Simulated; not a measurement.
# Tl2Pr6, PBE: a self-consistent calculation at fixed positions

Program: an electronic-structure code (development build), plane waves with its own PAW datasets. The cell matches entry 1538090 of the Crystallography Open Database, at 0.974 times its volume per atom.

## Input

Lengths are in Å, energies in eV and positions fractional. Keys for the starting density, mixing and convergence are left out.

```yaml
crystal:
  lattice:
    - [4.96557199, 0.0, 0.0]
    - [0.0, 9.93114399, 0.0]
    - [0.0, 0.0, 4.96557199]
  atoms:
    - { symbol: Tl, position: [0.0, 0.0, 0.0], spin: 0.0 }
    - { symbol: Tl, position: [0.0, 0.5, 0.0], spin: 0.0 }
    - { symbol: Pr, position: [0.0, 0.25, 0.5], spin: 2.0 }
    - { symbol: Pr, position: [0.0, 0.75, 0.5], spin: 2.0 }
    - { symbol: Pr, position: [0.5, 0.0, 0.5], spin: 2.0 }
    - { symbol: Pr, position: [0.5, 0.5, 0.5], spin: 2.0 }
    - { symbol: Pr, position: [0.5, 0.25, 0.0], spin: 2.0 }
    - { symbol: Pr, position: [0.5, 0.75, 0.0], spin: 2.0 }
kpoints:
  mp_grid: { grid: [4, 2, 4], shift: [0.5, 0.5, 0.5] }
magnetization:
  spin_polarized: true
scf:
  occupations: { method: fermi_dirac, width: 0.1265 }
hamiltonian:
  pseudopotentials: { kind: paw }
  xc: pbe
basis:
  ecutwfc: 420
```

## Result

- Free energy: -64497.9244 eV per cell, -8062.2406 eV per atom (its zero depends on the PAW datasets)
- Energy extrapolated to zero smearing: -64496.9952 eV per cell
- Valence electrons: 104
- k-points at the start of the run: 16 (the crystal's symmetry wasn't imposed)
- Spin: collinear
- Total spin moment of the cell: about 16.1 μB

Electrons near each atom are the smooth valence density's integral over a sphere (radii in Å: Tl 1.40, Pr 1.40). The spheres may overlap, only waves up to 11 Å⁻¹ are summed, and the values aren't ionic charges. The spin moments are the program's own, from other spheres that don't overlap.

| Atom | Electrons | Spin moment, μB |
|---|---|---|
| Tl 1 | 11.39 | -0.05 |
| Tl 2 | 11.39 | -0.05 |
| Pr 3 | 10.52 | 2.48 |
| Pr 4 | 10.52 | 2.48 |
| Pr 5 | 10.52 | 2.48 |
| Pr 6 | 10.52 | 2.48 |
| Pr 7 | 10.52 | 2.48 |
| Pr 8 | 10.52 | 2.48 |

Long-wave Fourier components of the smooth valence density, as its integral over the cell times exp(-iG·r), in electrons:

| h k l | d, Å | Re | Im |
|---|---|---|---|
| 0 2 0 | 4.966 | 1.84 | 0.00 |
| 0 0 1 | 4.966 | 1.84 | 0.00 |
| 1 0 0 | 4.966 | 1.84 | 0.00 |
| 0 2 1 | 3.511 | 2.64 | 0.00 |
| 0 2 -1 | 3.511 | 2.64 | 0.00 |
| 1 2 0 | 3.511 | 2.64 | 0.00 |
| 1 -2 0 | 3.511 | 2.64 | 0.00 |
| 1 0 1 | 3.511 | 2.64 | 0.00 |
| 1 0 -1 | 3.511 | 2.64 | 0.00 |
| 1 2 1 | 2.867 | 44.4 | 0.00 |
| 1 2 -1 | 2.867 | 44.4 | 0.00 |
| 1 -2 1 | 2.867 | 44.4 | 0.00 |
| 1 -2 -1 | 2.867 | 44.4 | 0.00 |
| 0 4 0 | 2.483 | 35.6 | 0.00 |

This state isn't known to be the ground state. An open f shell has many self-consistent states, and a run often ends in a higher one.
